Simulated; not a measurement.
# Rb3Au3Sb2, PBE: a self-consistent calculation at fixed positions

Program: an electronic-structure code (development build), plane waves with its own PAW datasets. The cell is strained, with displaced atoms. It was generated, and needn't be a real material.

## Input

Lengths are in Å, energies in eV and positions fractional. Keys for the starting density, mixing and convergence are left out.

```yaml
crystal:
  lattice:
    - [3.39993, 5.673666, -0.104109]
    - [-2.915747, 5.394123, 0.022086]
    - [-3.218751, 1.651715, 7.35584]
  atoms:
    - { symbol: Rb, position: [0.497532, 0.995769, 0.49487] }
    - { symbol: Rb, position: [0.08234, 0.839159, 0.248594] }
    - { symbol: Rb, position: [0.910505, 0.169234, 0.752786] }
    - { symbol: Au, position: [0.498948, 0.506266, 0.999625] }
    - { symbol: Au, position: [0.010694, 0.501446, 0.994708] }
    - { symbol: Au, position: [0.493456, 0.99837, 0.004126] }
    - { symbol: Sb, position: [0.23874, 0.518013, 0.74169] }
    - { symbol: Sb, position: [0.752188, 0.500624, 0.257998] }
kpoints:
  mp_grid: { grid: [4, 4, 3], shift: [0.5, 0.0, 0.5] }
magnetization:
  spin_polarized: false
scf:
  occupations: { method: fermi_dirac }
  lower_state_search: "off"
hamiltonian:
  pseudopotentials: { kind: paw }
  xc: pbe
basis:
  ecutwfc: 420
```

## Result

- Free energy: -62222.2418 eV per cell, -7777.7802 eV per atom (its zero depends on the PAW datasets)
- Energy extrapolated to zero smearing: -62222.2415 eV per cell
- Valence electrons: 114
- k-points at the start of the run: 24
- Spin: not polarised

Electrons near each atom are the smooth valence density's integral over a sphere (radii in Å: Rb 1.40, Au 1.40, Sb 1.40). The spheres may overlap, only waves up to 11 Å⁻¹ are summed, and the values aren't ionic charges.

| Atom | Electrons |
|---|---|
| Rb 1 | 7.44 |
| Rb 2 | 7.48 |
| Rb 3 | 7.48 |
| Au 4 | 17.89 |
| Au 5 | 17.83 |
| Au 6 | 17.95 |
| Sb 7 | 13.31 |
| Sb 8 | 13.30 |

Long-wave Fourier components of the smooth valence density, as its integral over the cell times exp(-iG·r), in electrons:

| h k l | d, Å | Re | Im |
|---|---|---|---|
| 0 0 1 | 7.302 | 43.5 | -0.08 |
| 1 0 0 | 5.449 | -10.3 | -1.67 |
| 1 1 0 | 5.366 | -10.7 | -0.47 |
| 0 1 1 | 5.157 | -11.2 | -0.77 |
| 1 0 -1 | 5.133 | -27.2 | -3.34 |
| 1 1 1 | 4.904 | -27.2 | 0.92 |
| 0 1 0 | 4.702 | -26.5 | 2.29 |
| 1 1 -1 | 3.910 | 7.76 | -0.66 |
| 1 0 1 | 3.866 | 7.11 | -0.03 |
| 0 1 2 | 3.849 | 7.30 | -1.44 |
| 0 0 2 | 3.651 | 14.9 | 0.64 |
| 1 0 -2 | 3.541 | -25.4 | -3.03 |
| 1 1 2 | 3.411 | -24.1 | -0.69 |
| 0 1 -1 | 3.327 | -23.2 | 1.62 |

This state isn't known to be the ground state.
